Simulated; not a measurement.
# Al4Ce2, a composed functional: a self-consistent calculation at fixed positions

Program: an electronic-structure code (development build), plane waves with its own PAW datasets. The cell is disordered. It was generated, and needn't be a real material.

## Input

Lengths are in Å, energies in eV and positions fractional. Keys for the starting density, mixing and convergence are left out.

```yaml
crystal:
  lattice:
    - [5.56021, 0.316212, 1.241793]
    - [0.215438, 4.673801, 0.781173]
    - [-0.47665, 0.767007, 5.785591]
  atoms:
    - { symbol: Al, position: [0.294488, 0.784586, 0.906013] }
    - { symbol: Al, position: [0.588878, 0.553223, 0.631715] }
    - { symbol: Al, position: [0.437607, 0.207575, 0.062431] }
    - { symbol: Al, position: [0.036312, 0.021865, 0.290378] }
    - { symbol: Ce, position: [0.109076, 0.391254, 0.614167] }
    - { symbol: Ce, position: [0.776765, 0.633805, 0.100097] }
kpoints:
  mp_grid: { grid: [3, 4, 3], shift: [0.0, 0.5, 0.0] }
magnetization:
  spin_polarized: false
scf:
  occupations: { method: fermi_dirac }
  lower_state_search: standard
hamiltonian:
  pseudopotentials: { kind: paw }
  xc: { exchange: r2scan, correlation: pbesol }
basis:
  ecutwfc: 500
```

## Result

- Free energy: -15368.6054 eV per cell, -2561.4342 eV per atom (its zero depends on the PAW datasets)
- Energy extrapolated to zero smearing: -15368.4389 eV per cell
- Valence electrons: 36
- k-points at the start of the run: 18
- Spin: not polarised

Electrons near each atom are the smooth valence density's integral over a sphere (radii in Å: Al 1.40, Ce 1.40). The spheres may overlap, only waves up to 11 Å⁻¹ are summed, and the values aren't ionic charges.

| Atom | Electrons |
|---|---|
| Al 1 | 2.20 |
| Al 2 | 2.13 |
| Al 3 | 2.11 |
| Al 4 | 2.05 |
| Ce 5 | 9.37 |
| Ce 6 | 9.37 |

Long-wave Fourier components of the smooth valence density, as its integral over the cell times exp(-iG·r), in electrons:

| h k l | d, Å | Re | Im |
|---|---|---|---|
| 1 0 0 | 5.620 | 6.22 | 1.14 |
| 0 0 1 | 5.574 | 2.05 | 0.49 |
| 0 1 0 | 4.520 | -10.2 | 1.22 |
| 1 0 1 | 4.194 | 2.59 | 8.02 |
| 0 1 1 | 4.104 | 5.56 | 4.15 |
| 1 0 -1 | 3.756 | -9.64 | 5.29 |
| 1 1 0 | 3.705 | -9.35 | -4.09 |
| 1 1 1 | 3.621 | -1.11 | -2.32 |
| 1 -1 0 | 3.364 | 3.12 | -0.01 |
| 0 1 -1 | 3.118 | -2.50 | 6.55 |
| 1 -1 -1 | 3.074 | 7.50 | -3.98 |
| 2 0 0 | 2.810 | -2.52 | -2.70 |
| 0 0 2 | 2.787 | 1.87 | -7.63 |
| 1 1 -1 | 2.734 | 1.15 | -0.95 |

This state isn't known to be the ground state.
